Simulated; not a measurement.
# IrMn3N, a composed functional: a self-consistent calculation at fixed positions

Program: an electronic-structure code (development build), plane waves with its own PAW datasets. The cell matches entry 1009040 of the Crystallography Open Database, at 1.042 times its volume per atom.

## Input

Lengths are in Å, energies in eV and positions fractional. Keys for the starting density, mixing and convergence are left out.

```yaml
crystal:
  lattice:
    - [3.966729, 0.0, 0.0]
    - [0.0, 3.966729, 0.0]
    - [0.0, 0.0, 3.966729]
  atoms:
    - { symbol: Ir, position: [0.0, 0.0, 0.0] }
    - { symbol: Mn, position: [0.0, 0.5, 0.5] }
    - { symbol: Mn, position: [0.5, 0.0, 0.5] }
    - { symbol: Mn, position: [0.5, 0.5, 0.0] }
    - { symbol: "N", position: [0.5, 0.5, 0.5] }
kpoints:
  mp_grid: { grid: [3, 3, 3], shift: [0, 0, 0] }
magnetization:
  spin_polarized: false
scf:
  occupations: { method: fermi_dirac }
hamiltonian:
  pseudopotentials: { kind: paw }
  xc: { preset: r2scan0, exx: 0.283 }
basis:
  ecutwfc: 500
```

## Result

The hybrid ran on the mesh above. Its free energy and density were then corrected to a 5×5×5 mesh, by adding the change that an r2SCAN run showed between the two meshes.

- Free energy: -24026.0990 eV per cell, -4805.2198 eV per atom (its zero depends on the PAW datasets)
- Valence electrons: 67
- k-points at the start of the run: 4
- Spin: not polarised

Electrons near each atom are the smooth valence density's integral over a sphere (radii in Å: Ir 1.40, Mn 1.40, N 1.02). The spheres may overlap, only waves up to 11 Å⁻¹ are summed, and the values aren't ionic charges.

| Atom | Electrons |
|---|---|
| Ir 1 | 15.92 |
| Mn 2 | 14.78 |
| Mn 3 | 14.78 |
| Mn 4 | 14.78 |
| N 5 | 5.06 |

Long-wave Fourier components of the smooth valence density, as its integral over the cell times exp(-iG·r), in electrons:

| h k l | d, Å | Re | Im |
|---|---|---|---|
| 0 0 1 | 3.967 | -3.34 | 0.00 |
| 0 1 0 | 3.967 | -3.34 | 0.00 |
| 1 0 0 | 3.967 | -3.34 | 0.00 |
| 0 1 1 | 2.805 | 2.43 | 0.00 |
| 0 1 -1 | 2.805 | 2.43 | 0.00 |
| 1 0 1 | 2.805 | 2.43 | 0.00 |
| 1 0 -1 | 2.805 | 2.43 | 0.00 |
| 1 1 0 | 2.805 | 2.43 | 0.00 |
| 1 -1 0 | 2.805 | 2.43 | 0.00 |
| 1 1 1 | 2.290 | 29.9 | 0.00 |
| 1 1 -1 | 2.290 | 29.9 | 0.00 |
| 1 -1 1 | 2.290 | 29.9 | 0.00 |
| 1 -1 -1 | 2.290 | 29.9 | 0.00 |
| 0 0 2 | 1.983 | 29.8 | 0.00 |

This state isn't known to be the ground state.
